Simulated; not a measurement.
# Zr2Rh6, PBE: a self-consistent calculation at fixed positions

Program: an electronic-structure code (development build), plane waves with its own PAW datasets. The cell is strained, with displaced atoms. It was generated, and needn't be a real material.

## Input

Lengths are in Å, energies in eV and positions fractional. Keys for the starting density, mixing and convergence are left out.

```yaml
crystal:
  lattice:
    - [3.710957, 0.005513, -3.598287]
    - [-0.005886, 3.871914, -0.011399]
    - [3.903662, -0.017286, 3.790993]
  atoms:
    - { symbol: Zr, position: [0.985743, 0.021978, 0.000991] }
    - { symbol: Zr, position: [0.506203, 0.002035, 0.498715] }
    - { symbol: Rh, position: [0.25971, 0.486682, 0.736515] }
    - { symbol: Rh, position: [0.747461, 0.496301, 0.271751] }
    - { symbol: Rh, position: [0.985305, 0.007054, 0.490854] }
    - { symbol: Rh, position: [0.505558, 0.992761, 0.012739] }
    - { symbol: Rh, position: [0.246805, 0.490103, 0.252264] }
    - { symbol: Rh, position: [0.745061, 0.496366, 0.739817] }
kpoints:
  mp_grid: { grid: [4, 5, 4], shift: [0.0, 0.5, 0.5] }
magnetization:
  spin_polarized: false
scf:
  occupations: { method: fermi_dirac }
  lower_state_search: "off"
hamiltonian:
  pseudopotentials: { kind: paw }
  xc: pbe
basis:
  ecutwfc: 420
```

## Result

- Free energy: -46788.2075 eV per cell, -5848.5259 eV per atom (its zero depends on the PAW datasets)
- Energy extrapolated to zero smearing: -46788.1097 eV per cell
- Valence electrons: 126
- k-points at the start of the run: 40
- Spin: not polarised

Electrons near each atom are the smooth valence density's integral over a sphere (radii in Å: Zr 1.40, Rh 1.40). The spheres may overlap, only waves up to 11 Å⁻¹ are summed, and the values aren't ionic charges.

| Atom | Electrons |
|---|---|
| Zr 1 | 10.57 |
| Zr 2 | 10.77 |
| Rh 3 | 16.67 |
| Rh 4 | 16.84 |
| Rh 5 | 16.81 |
| Rh 6 | 16.70 |
| Rh 7 | 16.70 |
| Rh 8 | 16.77 |

Long-wave Fourier components of the smooth valence density, as its integral over the cell times exp(-iG·r), in electrons:

| h k l | d, Å | Re | Im |
|---|---|---|---|
| 0 0 1 | 5.439 | -4.41 | -2.09 |
| 1 0 0 | 5.167 | -1.37 | 3.04 |
| 0 1 0 | 3.872 | -10.2 | -3.62 |
| 1 0 1 | 3.804 | -9.99 | -2.53 |
| 1 0 -1 | 3.691 | -9.85 | -0.70 |
| 0 1 -1 | 3.164 | 3.00 | 2.03 |
| 0 1 1 | 3.145 | 3.47 | -1.31 |
| 1 1 0 | 3.102 | -0.17 | 0.46 |
| 1 -1 0 | 3.095 | 1.82 | 3.85 |
| 0 0 2 | 2.720 | -8.68 | -0.41 |
| 1 -1 1 | 2.717 | -8.82 | 2.90 |
| 1 1 1 | 2.709 | -8.99 | 0.83 |
| 1 1 -1 | 2.679 | -9.11 | -1.07 |
| 1 -1 -1 | 2.664 | -9.41 | 0.12 |

This state isn't known to be the ground state.
